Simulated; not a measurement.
# Ca2Ni8Ga2, a composed functional: a self-consistent calculation at fixed positions

Program: an electronic-structure code (development build), plane waves with its own PAW datasets. The cell is a known structure type with other elements put in, at an estimated volume. It was generated, and needn't be a real material.

## Input

Lengths are in Å, energies in eV and positions fractional. Keys for the starting density, mixing and convergence are left out.

```yaml
crystal:
  lattice:
    - [2.632927, 4.560359, 0.0]
    - [-2.632927, 4.560359, 0.0]
    - [0.0, 0.0, 7.113996]
  atoms:
    - { symbol: Ca, position: [0.0, 0.0, 0.5] }
    - { symbol: Ni, position: [0.5, 0.5, 0.2054] }
    - { symbol: Ni, position: [0.5, 0.0, 0.2054] }
    - { symbol: Ni, position: [0.0, 0.5, 0.2054] }
    - { symbol: Ni, position: [0.0, 0.5, 0.7946] }
    - { symbol: Ni, position: [0.5, 0.0, 0.7946] }
    - { symbol: Ni, position: [0.5, 0.5, 0.7946] }
    - { symbol: Ni, position: [0.3333, 0.3334, 0.5] }
    - { symbol: Ni, position: [0.6666, 0.6667, 0.5] }
    - { symbol: Ca, position: [0.0, 0.0, 0.0] }
    - { symbol: Ga, position: [0.3333, 0.3334, 0.0] }
    - { symbol: Ga, position: [0.6666, 0.6667, 0.0] }
kpoints:
  mp_grid: { grid: [4, 4, 3], shift: [0.0, 0.0, 0.0] }
magnetization:
  spin_polarized: false
scf:
  occupations: { method: fermi_dirac }
  lower_state_search: "off"
hamiltonian:
  pseudopotentials: { kind: paw }
  xc:
    exchange: { pbe: { weight: 1.0, kappa: 1.055, mu: 0.1923 } }
    correlation: lyp
basis:
  ecutwfc: 420
```

## Result

- Free energy: -57816.6302 eV per cell, -4818.0525 eV per atom (its zero depends on the PAW datasets)
- Energy extrapolated to zero smearing: -57816.4952 eV per cell
- Valence electrons: 190
- k-points at the start of the run: 14
- Spin: not polarised

Electrons near each atom are the smooth valence density's integral over a sphere (radii in Å: Ca 1.40, Ni 1.38, Ga 1.40). The spheres may overlap, only waves up to 11 Å⁻¹ are summed, and the values aren't ionic charges.

| Atom | Electrons |
|---|---|
| Ca 1 | 8.39 |
| Ni 2 | 18.13 |
| Ni 3 | 18.13 |
| Ni 4 | 18.13 |
| Ni 5 | 18.13 |
| Ni 6 | 18.13 |
| Ni 7 | 18.13 |
| Ni 8 | 17.47 |
| Ni 9 | 17.47 |
| Ca 10 | 8.68 |
| Ga 11 | 13.83 |
| Ga 12 | 13.83 |

Long-wave Fourier components of the smooth valence density, as its integral over the cell times exp(-iG·r), in electrons:

| h k l | d, Å | Re | Im |
|---|---|---|---|
| 0 0 1 | 7.114 | 18.3 | 0.00 |
| 0 1 0 | 4.560 | -43.6 | 0.01 |
| 1 0 0 | 4.560 | -43.6 | -0.01 |
| 1 1 0 | 4.560 | -43.6 | 0.00 |
| 0 1 1 | 3.839 | -3.52 | 0.00 |
| 0 1 -1 | 3.839 | -3.52 | 0.00 |
| 1 0 1 | 3.839 | -3.52 | 0.00 |
| 1 0 -1 | 3.839 | -3.52 | 0.00 |
| 1 1 1 | 3.839 | -3.52 | 0.00 |
| 1 1 -1 | 3.839 | -3.52 | 0.00 |
| 0 0 2 | 3.557 | -12.5 | 0.00 |
| 0 1 2 | 2.805 | 11.0 | 0.01 |
| 0 1 -2 | 2.805 | 11.0 | 0.01 |
| 1 0 2 | 2.805 | 11.0 | -0.01 |

This state isn't known to be the ground state.
